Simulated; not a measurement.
# Sr3In2Br2Au5, PBE: a self-consistent calculation at fixed positions

Program: an electronic-structure code (development build), plane waves with its own PAW datasets. The cell is a known structure type with other elements put in, then strained and with its atoms displaced. It was generated, and needn't be a real material.

## Input

Lengths are in Å, energies in eV and positions fractional. Keys for the starting density, mixing and convergence are left out.

```yaml
crystal:
  lattice:
    - [-0.00934, 4.524204, 0.006717]
    - [4.437095, -0.00934, 0.014483]
    - [2.16987, 2.237023, -13.614418]
  atoms:
    - { symbol: Sr, position: [0.501445, 0.501084, 0.001255] }
    - { symbol: Sr, position: [0.344948, 0.339002, 0.312224] }
    - { symbol: Sr, position: [0.648506, 0.664983, 0.684845] }
    - { symbol: In, position: [0.073538, 0.065919, 0.842977] }
    - { symbol: In, position: [0.911936, 0.912849, 0.160249] }
    - { symbol: Br, position: [0.213271, 0.208916, 0.591182] }
    - { symbol: Br, position: [0.795324, 0.795764, 0.411946] }
    - { symbol: Au, position: [0.58978, 0.097913, 0.824152] }
    - { symbol: Au, position: [0.092735, 0.584317, 0.818478] }
    - { symbol: Au, position: [0.413203, 0.900643, 0.178443] }
    - { symbol: Au, position: [0.913262, 0.415084, 0.184229] }
    - { symbol: Au, position: [0.989606, 0.011224, 0.999517] }
kpoints:
  mp_grid: { grid: [4, 4, 2], shift: [0.5, 0.0, 0.0] }
magnetization:
  spin_polarized: false
scf:
  occupations: { method: fermi_dirac }
  lower_state_search: "off"
hamiltonian:
  pseudopotentials: { kind: paw }
  xc: pbe
basis:
  ecutwfc: 420
```

## Result

- Free energy: -93134.6914 eV per cell, -7761.2243 eV per atom (its zero depends on the PAW datasets)
- Energy extrapolated to zero smearing: -93134.6408 eV per cell
- Valence electrons: 165
- k-points at the start of the run: 16
- Spin: not polarised

Electrons near each atom are the smooth valence density's integral over a sphere (radii in Å: Sr 1.40, In 1.40, Br 1.40, Au 1.40). The spheres may overlap, only waves up to 11 Å⁻¹ are summed, and the values aren't ionic charges.

| Atom | Electrons |
|---|---|
| Sr 1 | 8.10 |
| Sr 2 | 8.14 |
| Sr 3 | 8.11 |
| In 4 | 13.38 |
| In 5 | 13.30 |
| Br 6 | 6.07 |
| Br 7 | 6.06 |
| Au 8 | 18.39 |
| Au 9 | 18.45 |
| Au 10 | 18.41 |
| Au 11 | 18.48 |
| Au 12 | 18.59 |

Long-wave Fourier components of the smooth valence density, as its integral over the cell times exp(-iG·r), in electrons:

| h k l | d, Å | Re | Im |
|---|---|---|---|
| 0 0 1 | 13.625 | 54.4 | -0.38 |
| 0 0 2 | 6.812 | -34.1 | 0.59 |
| 0 0 3 | 4.542 | -43.1 | 2.36 |
| 1 0 0 | 4.465 | 20.3 | 1.37 |
| 1 0 1 | 4.461 | 21.3 | 1.21 |
| 0 1 0 | 4.384 | 20.0 | 0.27 |
| 0 1 1 | 4.375 | 22.3 | 0.08 |
| 1 0 -1 | 4.054 | 13.7 | 1.27 |
| 1 0 2 | 4.045 | 13.4 | 2.11 |
| 0 1 -1 | 3.997 | 14.1 | -1.18 |
| 0 1 2 | 3.977 | 19.1 | -0.51 |
| 1 0 -2 | 3.486 | -1.12 | 0.00 |
| 1 0 3 | 3.476 | -1.70 | 0.69 |
| 0 1 -2 | 3.452 | -1.02 | -2.15 |

This state isn't known to be the ground state.
